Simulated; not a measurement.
# P2Ag2Sr2, PBE: a self-consistent calculation at fixed positions

Program: an electronic-structure code (development build), plane waves with its own PAW datasets. The cell is a crystal's, with a point defect. It was generated, and needn't be a real material. It carries a charge of +1 e.

## Input

Lengths are in Å, energies in eV and positions fractional. Keys for the starting density, mixing and convergence are left out.

```yaml
crystal:
  lattice:
    - [4.443354, -0.000572, -0.019871]
    - [-2.222172, 3.892695, -0.017022]
    - [-0.037092, -0.058104, 8.338237]
  atoms:
    - { symbol: P, position: [0.3082, 0.67595, 0.233847] }
    - { symbol: P, position: [0.727225, 0.376011, 0.781628] }
    - { symbol: Ag, position: [0.960552, 0.016923, 0.977635] }
    - { symbol: Sr, position: [0.019013, 0.014209, 0.464725] }
    - { symbol: Sr, position: [0.316877, 0.658676, 0.747592] }
    - { symbol: Ag, position: [0.670189, 0.349175, 0.26291] }
kpoints:
  mp_grid: { grid: [5, 5, 2], shift: [0.5, 0.5, 0.0] }
magnetization:
  spin_polarized: true
scf:
  occupations: { method: gaussian, width: 0.0203 }
hamiltonian:
  pseudopotentials: { kind: paw }
  xc: pbe
total_charge: 1
basis:
  ecutwfc: 420
```

## Result

- Free energy: -23790.0524 eV per cell, -3965.0087 eV per atom (its zero depends on the PAW datasets)
- Energy extrapolated to zero smearing: -23790.0520 eV per cell
- Valence electrons: 67
- k-points at the start of the run: 26
- Spin: collinear
- Total spin moment of the cell: about 0.6 μB

Electrons near each atom are the smooth valence density's integral over a sphere (radii in Å: P 1.39, Ag 1.40, Sr 1.40). The spheres may overlap, only waves up to 11 Å⁻¹ are summed, and the values aren't ionic charges. The spin moments are the program's own, from other spheres that don't overlap.

| Atom | Electrons | Spin moment, μB |
|---|---|---|
| P 1 | 4.24 | 0.05 |
| P 2 | 4.54 | 0.18 |
| Ag 3 | 17.79 | 0.04 |
| Sr 4 | 8.01 | 0.01 |
| Sr 5 | 8.38 | 0.04 |
| Ag 6 | 18.05 | 0.01 |

Long-wave Fourier components of the smooth valence density, as the integral over the cell of the density times exp(-iG·r), in electrons:

| h k l | d, Å | Re | Im |
|---|---|---|---|
| 0 0 1 | 8.337 | 8.99 | -8.51 |
| 0 0 2 | 4.169 | -6.91 | 9.95 |
| 0 1 0 | 3.892 | 5.44 | -8.53 |
| 1 -1 0 | 3.859 | 6.55 | -3.58 |
| 1 0 0 | 3.858 | 9.26 | 10.6 |
| 0 1 -1 | 3.546 | 20.8 | -5.50 |
| 1 0 -1 | 3.521 | -3.36 | -2.39 |
| 0 1 1 | 3.508 | -3.22 | 4.99 |
| 1 -1 -1 | 3.503 | 21.9 | 1.89 |
| 1 -1 1 | 3.501 | -6.35 | 9.55 |
| 1 0 1 | 3.482 | 20.4 | 8.95 |
| 0 1 -2 | 2.865 | 23.8 | 0.24 |
| 1 0 -2 | 2.853 | 26.7 | -8.44 |
| 1 -1 -2 | 2.833 | 22.7 | 6.98 |

This state isn't known to be the ground state.
